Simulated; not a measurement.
# Sr12O6NH3Hg10, a composed functional: a self-consistent calculation at fixed positions

Program: an electronic-structure code (development build), plane waves with its own PAW datasets. The cell is a stack of two films. It was generated, and needn't be a real material.

## Input

Lengths are in Å, energies in eV and positions fractional. Keys for the starting density, mixing and convergence are left out.

```yaml
crystal:
  lattice:
    - [5.929688, -0.167253, 0.070646]
    - [-0.102972, 3.650458, 0.091978]
    - [0.38423, 0.812536, 33.306738]
  atoms:
    - { symbol: Sr, position: [0.6358, 0.866251, 0.010545] }
    - { symbol: Sr, position: [0.637756, 0.867503, 0.129812] }
    - { symbol: O, position: [0.327758, 0.861752, 0.070096] }
    - { symbol: O, position: [0.0436, 0.868425, 0.103529] }
    - { symbol: O, position: [0.040141, 0.868319, 0.037438] }
    - { symbol: "N", position: [0.14135, 0.856526, 0.070372] }
    - { symbol: O, position: [0.362865, 0.362631, 0.15205] }
    - { symbol: O, position: [0.683869, 0.363575, 0.070546] }
    - { symbol: O, position: [0.868379, 0.354192, 0.168432] }
    - { symbol: H, position: [0.290002, 0.36457, 0.125709] }
    - { symbol: H, position: [0.829193, 0.358131, 0.07119] }
    - { symbol: H, position: [0.284616, 0.364511, 0.014594] }
    - { symbol: Sr, position: [0.991725, 0.316679, 0.224551] }
    - { symbol: Sr, position: [0.488137, 0.321564, 0.305324] }
    - { symbol: Sr, position: [0.980875, 0.323565, 0.385427] }
    - { symbol: Sr, position: [0.487342, 0.324335, 0.466162] }
    - { symbol: Sr, position: [0.986309, 0.324184, 0.546215] }
    - { symbol: Sr, position: [0.482239, 0.321839, 0.627149] }
    - { symbol: Sr, position: [0.980086, 0.332255, 0.706493] }
    - { symbol: Sr, position: [0.490193, 0.318903, 0.786143] }
    - { symbol: Sr, position: [0.989213, 0.320882, 0.866556] }
    - { symbol: Sr, position: [0.488044, 0.316709, 0.94767] }
    - { symbol: Hg, position: [0.483033, 0.824127, 0.224079] }
    - { symbol: Hg, position: [0.984165, 0.822725, 0.304235] }
    - { symbol: Hg, position: [0.482375, 0.821534, 0.384106] }
    - { symbol: Hg, position: [0.985758, 0.817975, 0.465649] }
    - { symbol: Hg, position: [0.486752, 0.824537, 0.545391] }
    - { symbol: Hg, position: [0.990591, 0.827363, 0.626231] }
    - { symbol: Hg, position: [0.489174, 0.82261, 0.707185] }
    - { symbol: Hg, position: [0.98323, 0.819509, 0.788113] }
    - { symbol: Hg, position: [0.482256, 0.821438, 0.86689] }
    - { symbol: Hg, position: [0.984191, 0.813238, 0.948027] }
kpoints:
  mp_grid: { grid: [3, 5, 1], shift: [0.0, 0.0, 0.0] }
magnetization:
  spin_polarized: false
scf:
  occupations: { method: fermi_dirac, width: 0.0953 }
  lower_state_search: "off"
hamiltonian:
  pseudopotentials: { kind: paw }
  xc: { exchange: { rpbe: 0.89, slater: 0.11 }, correlation: lyp }
basis:
  ecutwfc: 420
```

## Result

- Free energy: -183938.3008 eV per cell, -5748.0719 eV per atom (its zero depends on the PAW datasets)
- Energy extrapolated to zero smearing: -183938.0867 eV per cell
- Valence electrons: 364
- k-points at the start of the run: 8
- Spin: not polarised

Electrons near each atom are the smooth valence density's integral over a sphere (radii in Å: Sr 1.40, O 0.95, N 1.02, H 0.66, Hg 1.40). The spheres may overlap, only waves up to 11 Å⁻¹ are summed, and the values aren't ionic charges.

| Atom | Electrons |
|---|---|
| Sr 1 | 8.14 |
| Sr 2 | 8.08 |
| O 3 | 6.39 |
| O 4 | 6.04 |
| O 5 | 6.00 |
| N 6 | 7.42 |
| O 7 | 5.76 |
| O 8 | 5.92 |
| O 9 | 5.58 |
| H 10 | 1.02 |
| H 11 | 1.39 |
| H 12 | 0.60 |
| Sr 13 | 8.36 |
| Sr 14 | 8.08 |
| Sr 15 | 8.08 |
| Sr 16 | 8.09 |
| Sr 17 | 8.09 |
| Sr 18 | 8.08 |
| Sr 19 | 8.09 |
| Sr 20 | 8.09 |
| Sr 21 | 8.08 |
| Sr 22 | 8.19 |
| Hg 23 | 18.55 |
| Hg 24 | 18.66 |
| Hg 25 | 18.66 |
| Hg 26 | 18.66 |
| Hg 27 | 18.66 |
| Hg 28 | 18.66 |
| Hg 29 | 18.67 |
| Hg 30 | 18.66 |
| Hg 31 | 18.66 |
| Hg 32 | 18.63 |

Long-wave Fourier components of the smooth valence density, as its integral over the cell times exp(-iG·r), in electrons:

| h k l | d, Å | Re | Im |
|---|---|---|---|
| 0 0 1 | 33.268 | -7.36 | 4.04 |
| 0 0 2 | 16.634 | -4.23 | 5.43 |
| 0 0 3 | 11.089 | -1.31 | 3.18 |
| 0 0 4 | 8.317 | -0.96 | -1.25 |
| 0 0 5 | 6.654 | -5.34 | -2.35 |
| 1 0 0 | 5.921 | -1.44 | 4.66 |
| 1 0 1 | 5.856 | 2.63 | 8.53 |
| 1 0 -1 | 5.804 | 0.85 | -1.18 |
| 1 0 2 | 5.624 | 9.42 | 5.77 |
| 0 0 6 | 5.545 | -8.51 | -0.35 |
| 1 0 -2 | 5.534 | 8.30 | -3.45 |
| 1 0 3 | 5.280 | 12.3 | 0.29 |
| 1 0 -3 | 5.169 | 12.4 | 2.11 |
| 1 0 4 | 4.883 | 5.27 | -5.24 |

This state isn't known to be the ground state.
